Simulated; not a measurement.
# CsO2, PBE: a self-consistent calculation at fixed positions

Program: an electronic-structure code (development build), plane waves with its own PAW datasets. The cell is a crystal's, with a point defect. It was generated, and needn't be a real material.

## Input

Lengths are in Å, energies in eV and positions fractional. Keys for the starting density, mixing and convergence are left out.

```yaml
crystal:
  lattice:
    - [1.931684, 3.261112, 0.041181]
    - [-1.858141, 3.218652, 0.01264]
    - [0.026687, -2.104175, 6.789605]
  atoms:
    - { symbol: Cs, position: [0.023984, 0.97621, 0.995117] }
    - { symbol: O, position: [0.22724, 0.210699, 0.663926] }
    - { symbol: O, position: [0.759277, 0.780903, 0.341936] }
kpoints:
  mp_grid: { grid: [6, 6, 3], shift: [0.5, 0.0, 0.5] }
magnetization:
  spin_polarized: false
scf:
  occupations: { method: fermi_dirac, width: 0.011 }
  lower_state_search: "off"
hamiltonian:
  pseudopotentials: { kind: paw }
  xc: pbe
basis:
  ecutwfc: 420
```

## Result

- Free energy: -6796.8811 eV per cell, -2265.6270 eV per atom (its zero depends on the PAW datasets)
- Energy extrapolated to zero smearing: -6796.8779 eV per cell
- Valence electrons: 21
- k-points at the start of the run: 54
- Spin: not polarised

Electrons near each atom are the smooth valence density's integral over a sphere (radii in Å: Cs 1.40, O 0.95). The spheres may overlap, only waves up to 11 Å⁻¹ are summed, and the values aren't ionic charges.

| Atom | Electrons |
|---|---|
| Cs 1 | 6.68 |
| O 2 | 5.16 |
| O 3 | 5.14 |

Long-wave Fourier components of the smooth valence density, as its integral over the cell times exp(-iG·r), in electrons:

| h k l | d, Å | Re | Im |
|---|---|---|---|
| 0 0 1 | 6.806 | 0.72 | 0.33 |
| 0 0 2 | 3.403 | -0.37 | 0.37 |
| 1 0 0 | 3.271 | 4.37 | -0.50 |
| 0 1 0 | 3.197 | 5.28 | 0.54 |
| 1 1 -1 | 3.191 | 5.45 | 0.09 |
| 1 0 -1 | 3.123 | -4.77 | -1.06 |
| 1 1 0 | 3.102 | -5.15 | -0.58 |
| 0 1 -1 | 3.091 | -5.14 | 0.01 |
| 1 0 1 | 2.800 | 9.07 | -0.15 |
| 0 1 1 | 2.729 | 8.13 | 0.48 |
| 1 1 -2 | 2.715 | 7.99 | 0.44 |
| 1 1 1 | 2.558 | 7.73 | 0.34 |
| 0 1 -2 | 2.543 | 7.74 | 0.55 |
| 1 0 -2 | 2.542 | 8.24 | 0.10 |

This state isn't known to be the ground state.
